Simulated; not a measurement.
# Cs2SnAgCl6, PBE: a self-consistent calculation at fixed positions

Program: an electronic-structure code (development build), plane waves with its own PAW datasets. The cell is a known structure type with other elements put in, at an estimated volume. It was generated, and needn't be a real material.

## Input

Lengths are in Å, energies in eV and positions fractional. Keys for the starting density, mixing and convergence are left out.

```yaml
crystal:
  lattice:
    - [0.0, 5.218618, 5.218618]
    - [5.218618, 0.0, 5.218618]
    - [5.218618, 5.218618, 0.0]
  atoms:
    - { symbol: Cs, position: [0.25, 0.25, 0.25] }
    - { symbol: Cs, position: [0.75, 0.75, 0.75] }
    - { symbol: Sn, position: [0.0, 0.0, 0.0] }
    - { symbol: Ag, position: [0.5, 0.5, 0.5] }
    - { symbol: Cl, position: [0.76021, 0.23979, 0.23979] }
    - { symbol: Cl, position: [0.23979, 0.76021, 0.23979] }
    - { symbol: Cl, position: [0.23979, 0.76021, 0.76021] }
    - { symbol: Cl, position: [0.76021, 0.23979, 0.76021] }
    - { symbol: Cl, position: [0.23979, 0.23979, 0.76021] }
    - { symbol: Cl, position: [0.76021, 0.76021, 0.23979] }
kpoints:
  mp_grid: { grid: [3, 3, 3], shift: [0.0, 0.0, 0.0] }
magnetization:
  spin_polarized: false
scf:
  occupations: { method: fermi_dirac }
  lower_state_search: "off"
hamiltonian:
  pseudopotentials: { kind: paw }
  xc: pbe
total_charge: 1
basis:
  ecutwfc: 420
```

## Result

- Free energy: -31451.7480 eV per cell, -3145.1748 eV per atom (its zero depends on the PAW datasets)
- Energy extrapolated to zero smearing: -31451.7377 eV per cell
- Valence electrons: 92
- k-points at the start of the run: 4
- Spin: not polarised

Electrons near each atom are the smooth valence density's integral over a sphere (radii in Å: Cs 1.40, Sn 1.40, Ag 1.40, Cl 1.28). The spheres may overlap, only waves up to 11 Å⁻¹ are summed, and the values aren't ionic charges.

| Atom | Electrons |
|---|---|
| Cs 1 | 6.67 |
| Cs 2 | 6.67 |
| Sn 3 | 12.10 |
| Ag 4 | 17.80 |
| Cl 5 | 6.19 |
| Cl 6 | 6.19 |
| Cl 7 | 6.19 |
| Cl 8 | 6.19 |
| Cl 9 | 6.19 |
| Cl 10 | 6.19 |

Long-wave Fourier components of the smooth valence density, as its integral over the cell times exp(-iG·r), in electrons:

| h k l | d, Å | Re | Im |
|---|---|---|---|
| 0 1 0 | 6.026 | -2.88 | 0.00 |
| 1 0 0 | 6.026 | -2.88 | 0.00 |
| 1 1 1 | 6.026 | -2.88 | 0.00 |
| 0 0 1 | 6.026 | -2.88 | 0.00 |
| 0 1 1 | 5.219 | 26.6 | 0.00 |
| 1 0 1 | 5.219 | 26.6 | 0.00 |
| 1 1 0 | 5.219 | 26.6 | 0.00 |
| 1 -1 0 | 3.690 | 23.2 | 0.00 |
| 1 2 1 | 3.690 | 23.2 | 0.00 |
| 2 1 1 | 3.690 | 23.2 | 0.00 |
| 0 1 -1 | 3.690 | 23.2 | 0.00 |
| 1 0 -1 | 3.690 | 23.2 | 0.00 |
| 1 1 2 | 3.690 | 23.2 | 0.00 |
| 0 2 1 | 3.147 | -5.21 | 0.00 |

This state isn't known to be the ground state.
